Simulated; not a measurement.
# CdI2, LDA: a self-consistent calculation at fixed positions

Program: an electronic-structure code (development build), plane waves with its own PAW datasets. The system is an isolated atom, molecule or cluster in a periodic box.

## Input

Lengths are in Å, energies in eV and positions fractional. Keys for the starting density, mixing and convergence are left out.

```yaml
crystal:
  lattice:
    - [15.163689, 0.0, 0.0]
    - [0.0, 14.089803, 0.0]
    - [0.0, 0.0, 12.54476]
  atoms:
    - { symbol: Cd, position: [0.497476538, 0.496577391, 0.497043366] }
    - { symbol: I, position: [0.643884985, 0.383257101, 0.430459978] }
    - { symbol: I, position: [0.356115015, 0.616742899, 0.569540022] }
kpoints:
  mp_grid: { grid: [1, 1, 1], shift: [0.0, 0.0, 0.0] }
magnetization:
  spin_polarized: false
scf:
  occupations: { method: fermi_dirac }
  lower_state_search: "off"
hamiltonian:
  pseudopotentials: { kind: paw }
  xc: lda
basis:
  ecutwfc: 420
```

## Result

- Free energy: -22828.7775 eV per cell, -7609.5925 eV per atom (its zero depends on the PAW datasets)
- Energy extrapolated to zero smearing: -22828.7774 eV per cell
- Valence electrons: 54
- k-points at the start of the run: 1
- Spin: not polarised

Electrons near each atom are the smooth valence density's integral over a sphere (radii in Å: Cd 1.40, I 1.40). The spheres may overlap, only waves up to 11 Å⁻¹ are summed, and the values aren't ionic charges.

| Atom | Electrons |
|---|---|
| Cd 1 | 18.51 |
| I 2 | 15.01 |
| I 3 | 15.01 |

Long-wave Fourier components of the smooth valence density, as its integral over the cell times exp(-iG·r), in electrons:

| h k l | d, Å | Re | Im |
|---|---|---|---|
| 1 0 0 | 15.164 | -40.0 | -0.30 |
| 0 1 0 | 14.090 | -44.1 | -0.41 |
| 0 0 1 | 12.545 | -49.1 | -0.35 |
| 1 1 0 | 10.322 | 50.9 | 0.71 |
| 1 -1 0 | 10.322 | 16.8 | -0.10 |
| 1 0 1 | 9.666 | 47.6 | 0.65 |
| 1 0 -1 | 9.666 | 26.2 | -0.05 |
| 0 1 1 | 9.369 | 31.4 | 0.74 |
| 0 1 -1 | 9.369 | 49.5 | 0.05 |
| 1 1 1 | 7.971 | -48.7 | -1.03 |
| 1 1 -1 | 7.971 | -44.2 | -0.35 |
| 1 -1 1 | 7.971 | -29.9 | -0.24 |
| 1 -1 -1 | 7.971 | -3.28 | 0.44 |
| 2 0 0 | 7.582 | 11.1 | 0.57 |

This state isn't known to be the ground state.
